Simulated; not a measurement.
# Cs2MoCl6, PBE: a self-consistent calculation at fixed positions

Program: an electronic-structure code (development build), plane waves with its own PAW datasets. The cell is disordered. It was generated, and needn't be a real material.

## Input

Lengths are in Å, energies in eV and positions fractional. Keys for the starting density, mixing and convergence are left out.

```yaml
crystal:
  lattice:
    - [7.018322, 0.692637, -0.394858]
    - [0.493167, 6.795029, 0.508504]
    - [-0.735929, -0.817946, 6.068144]
  atoms:
    - { symbol: Cs, position: [0.341468, 0.077822, 0.623044] }
    - { symbol: Cs, position: [0.815274, 0.798745, 0.280738] }
    - { symbol: Mo, position: [0.262001, 0.408625, 0.130576] }
    - { symbol: Cl, position: [0.943532, 0.028645, 0.85766] }
    - { symbol: Cl, position: [0.892678, 0.291616, 0.16199] }
    - { symbol: Cl, position: [0.798613, 0.326954, 0.622695] }
    - { symbol: Cl, position: [0.196739, 0.585507, 0.691023] }
    - { symbol: Cl, position: [0.573614, 0.468187, 0.906806] }
    - { symbol: Cl, position: [0.493249, 0.578111, 0.509594] }
kpoints:
  mp_grid: { grid: [3, 3, 3], shift: [0.0, 0.5, 0.5] }
magnetization:
  spin_polarized: false
scf:
  occupations: { method: fermi_dirac }
  lower_state_search: "off"
hamiltonian:
  pseudopotentials: { kind: paw }
  xc: pbe
basis:
  ecutwfc: 420
```

## Result

- Free energy: -22773.7200 eV per cell, -2530.4133 eV per atom (its zero depends on the PAW datasets)
- Energy extrapolated to zero smearing: -22773.4772 eV per cell
- Valence electrons: 74
- k-points at the start of the run: 14
- Spin: not polarised

Electrons near each atom are the smooth valence density's integral over a sphere (radii in Å: Cs 1.40, Mo 1.40, Cl 1.28). The spheres may overlap, only waves up to 11 Å⁻¹ are summed, and the values aren't ionic charges.

| Atom | Electrons |
|---|---|
| Cs 1 | 6.68 |
| Cs 2 | 6.69 |
| Mo 3 | 12.00 |
| Cl 4 | 6.14 |
| Cl 5 | 6.12 |
| Cl 6 | 6.10 |
| Cl 7 | 6.15 |
| Cl 8 | 6.16 |
| Cl 9 | 6.15 |

Long-wave Fourier components of the smooth valence density, as the integral over the cell of the density times exp(-iG·r), in electrons:

| h k l | d, Å | Re | Im |
|---|---|---|---|
| 1 0 0 | 6.855 | 1.08 | -2.98 |
| 0 1 0 | 6.733 | -17.1 | -10.8 |
| 0 0 1 | 6.054 | 1.49 | 2.54 |
| 1 1 0 | 5.227 | 8.42 | 4.31 |
| 1 0 -1 | 5.002 | 4.18 | 2.01 |
| 0 1 -1 | 4.589 | -3.59 | -11.6 |
| 1 -1 0 | 4.468 | 10.8 | 9.97 |
| 0 1 1 | 4.420 | -3.28 | -2.75 |
| 1 1 -1 | 4.326 | -3.90 | -5.52 |
| 1 0 1 | 4.183 | 6.73 | -4.65 |
| 1 -1 -1 | 3.763 | -0.29 | 12.4 |
| 1 1 1 | 3.668 | 5.65 | 17.5 |
| 1 -1 1 | 3.448 | 14.2 | -0.71 |
| 2 0 0 | 3.427 | -8.55 | 11.1 |

This state isn't known to be the ground state.
